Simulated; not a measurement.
# Li2Sn2H4O4, r2SCAN: a self-consistent calculation at fixed positions

Program: an electronic-structure code (development build), plane waves with its own PAW datasets. The cell is a known structure type with other elements put in, then strained and with its atoms displaced. It was generated, and needn't be a real material.

## Input

Lengths are in Å, energies in eV and positions fractional. Keys for the starting density, mixing and convergence are left out.

```yaml
crystal:
  lattice:
    - [0.027966, 5.568277, 0.012398]
    - [4.821549, -2.759505, -0.006537]
    - [2.119623, -0.003711, -6.644866]
  atoms:
    - { symbol: Li, position: [0.240747, 0.992499, 0.986413] }
    - { symbol: Li, position: [0.719316, 0.982457, 0.983003] }
    - { symbol: Sn, position: [0.80853, 0.608007, 0.737236] }
    - { symbol: Sn, position: [0.222797, 0.389464, 0.275981] }
    - { symbol: H, position: [0.625601, 0.624908, 0.608685] }
    - { symbol: H, position: [0.992876, 0.293507, 0.437726] }
    - { symbol: H, position: [0.308043, 0.292461, 0.430926] }
    - { symbol: H, position: [0.047288, 0.721985, 0.569226] }
    - { symbol: O, position: [0.907075, 0.83225, 0.848411] }
    - { symbol: O, position: [0.071633, 0.176506, 0.151076] }
    - { symbol: O, position: [0.617457, 0.281626, 0.820337] }
    - { symbol: O, position: [0.377889, 0.737686, 0.144262] }
kpoints:
  mp_grid: { grid: [4, 4, 3], shift: [0.0, 0.0, 0.0] }
magnetization:
  spin_polarized: false
scf:
  occupations: { method: tetrahedron }
  lower_state_search: "off"
hamiltonian:
  pseudopotentials: { kind: paw }
  xc: r2scan
total_charge: 2
basis:
  ecutwfc: 500
```

## Result

- Free energy: -14802.4343 eV per cell, -1233.5362 eV per atom (its zero depends on the PAW datasets)
- Valence electrons: 60
- k-points at the start of the run: 26
- Spin: not polarised

Electrons near each atom are the smooth valence density's integral over a sphere (radii in Å: Li 1.40, Sn 1.40, H 0.66, O 0.95). The spheres may overlap, only waves up to 11 Å⁻¹ are summed, and the values aren't ionic charges.

| Atom | Electrons |
|---|---|
| Li 1 | 3.07 |
| Li 2 | 3.30 |
| Sn 3 | 15.86 |
| Sn 4 | 15.11 |
| H 5 | 0.76 |
| H 6 | 0.67 |
| H 7 | 0.90 |
| H 8 | 0.70 |
| O 9 | 6.07 |
| O 10 | 5.94 |
| O 11 | 6.04 |
| O 12 | 5.84 |

Long-wave Fourier components of the smooth valence density, as its integral over the cell times exp(-iG·r), in electrons:

| h k l | d, Å | Re | Im |
|---|---|---|---|
| 0 0 1 | 6.645 | 11.7 | 1.49 |
| 1 0 0 | 4.789 | 7.59 | -0.56 |
| 1 -1 0 | 4.742 | 12.3 | -0.56 |
| 0 1 0 | 4.606 | -9.06 | 0.07 |
| 0 1 1 | 4.476 | -3.41 | 1.67 |
| 1 0 1 | 4.205 | -30.3 | 1.72 |
| 1 -1 -1 | 4.191 | -30.5 | 1.69 |
| 1 0 -1 | 3.629 | 27.6 | 0.02 |
| 1 -1 1 | 3.597 | 28.3 | -0.48 |
| 0 1 -1 | 3.340 | 19.4 | 2.23 |
| 0 0 2 | 3.322 | -18.8 | 1.03 |
| 0 1 2 | 3.194 | 19.9 | 1.53 |
| 1 -1 -2 | 2.952 | -12.8 | -0.01 |
| 1 0 2 | 2.951 | -8.39 | -1.35 |

This state isn't known to be the ground state.
